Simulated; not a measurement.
# As2I6, PBE: a self-consistent calculation at fixed positions

Program: an electronic-structure code (development build), plane waves with its own PAW datasets. The cell is strained, with displaced atoms. It was generated, and needn't be a real material.

## Input

Lengths are in Å, energies in eV and positions fractional. Keys for the starting density, mixing and convergence are left out.

```yaml
crystal:
  lattice:
    - [3.09939, -2.396902, -5.893799]
    - [0.038801, 3.925508, -5.898077]
    - [4.967284, 6.309829, -0.066522]
  atoms:
    - { symbol: As, position: [0.231011, 0.529736, 0.628052], spin: 0.125 }
    - { symbol: As, position: [0.866825, 0.343334, 0.438704], spin: 0.125 }
    - { symbol: I, position: [0.438475, 0.770001, 0.26503], spin: 0.125 }
    - { symbol: I, position: [0.761961, 0.170724, 0.255272], spin: 0.125 }
    - { symbol: I, position: [0.084827, 0.458751, 0.301199], spin: 0.125 }
    - { symbol: I, position: [0.574106, 0.206621, 0.703264], spin: 0.125 }
    - { symbol: I, position: [0.220364, 0.82641, 0.761797], spin: 0.125 }
    - { symbol: I, position: [0.943516, 0.505421, 0.712673], spin: 0.125 }
kpoints:
  mp_grid: { grid: [3, 4, 3], shift: [0.0, 0.0, 0.5] }
magnetization:
  spin_polarized: true
scf:
  occupations: { method: fermi_dirac, width: 0.0369 }
hamiltonian:
  pseudopotentials: { kind: paw }
  xc: pbe
basis:
  ecutwfc: 420
total_charge: -1.0
```

## Result

- Free energy: -54778.2951 eV per cell, -6847.2869 eV per atom (its zero depends on the PAW datasets)
- Energy extrapolated to zero smearing: -54778.2861 eV per cell
- Valence electrons: 133
- k-points at the start of the run: 19
- Spin: collinear
- Total spin moment of the cell: about 0.7 μB

Electrons near each atom are the smooth valence density's integral over a sphere (radii in Å: As 1.40, I 1.40). The spheres may overlap, only waves up to 11 Å⁻¹ are summed, and the values aren't ionic charges. The spin moments are the program's own, from other spheres that don't overlap.

| Atom | Electrons | Spin moment, μB |
|---|---|---|
| As 1 | 14.82 | 0.10 |
| As 2 | 14.39 | 0.03 |
| I 3 | 15.15 | 0.01 |
| I 4 | 15.17 | 0.04 |
| I 5 | 15.39 | 0.00 |
| I 6 | 15.41 | 0.02 |
| I 7 | 15.15 | 0.07 |
| I 8 | 15.36 | 0.01 |

Long-wave Fourier components of the smooth valence density, as its integral over the cell times exp(-iG·r), in electrons:

| h k l | d, Å | Re | Im |
|---|---|---|---|
| 0 0 1 | 6.905 | -35.6 | 4.35 |
| 1 1 0 | 5.880 | 10.3 | 1.65 |
| 0 1 1 | 5.861 | 14.7 | 7.78 |
| 1 0 0 | 5.855 | 13.8 | -4.46 |
| 1 1 1 | 5.308 | -19.7 | -1.97 |
| 0 1 0 | 5.248 | -28.4 | -10.7 |
| 1 0 -1 | 5.244 | -28.7 | -3.43 |
| 0 1 2 | 3.957 | 1.56 | -1.89 |
| 1 0 1 | 3.955 | 6.17 | 0.16 |
| 1 1 -1 | 3.944 | 23.1 | 0.32 |
| 1 2 1 | 3.542 | -7.44 | 3.91 |
| 2 1 0 | 3.538 | -15.2 | -3.94 |
| 1 -1 -1 | 3.512 | -16.5 | -7.33 |
| 0 0 2 | 3.453 | -54.4 | -3.29 |

This state isn't known to be the ground state.
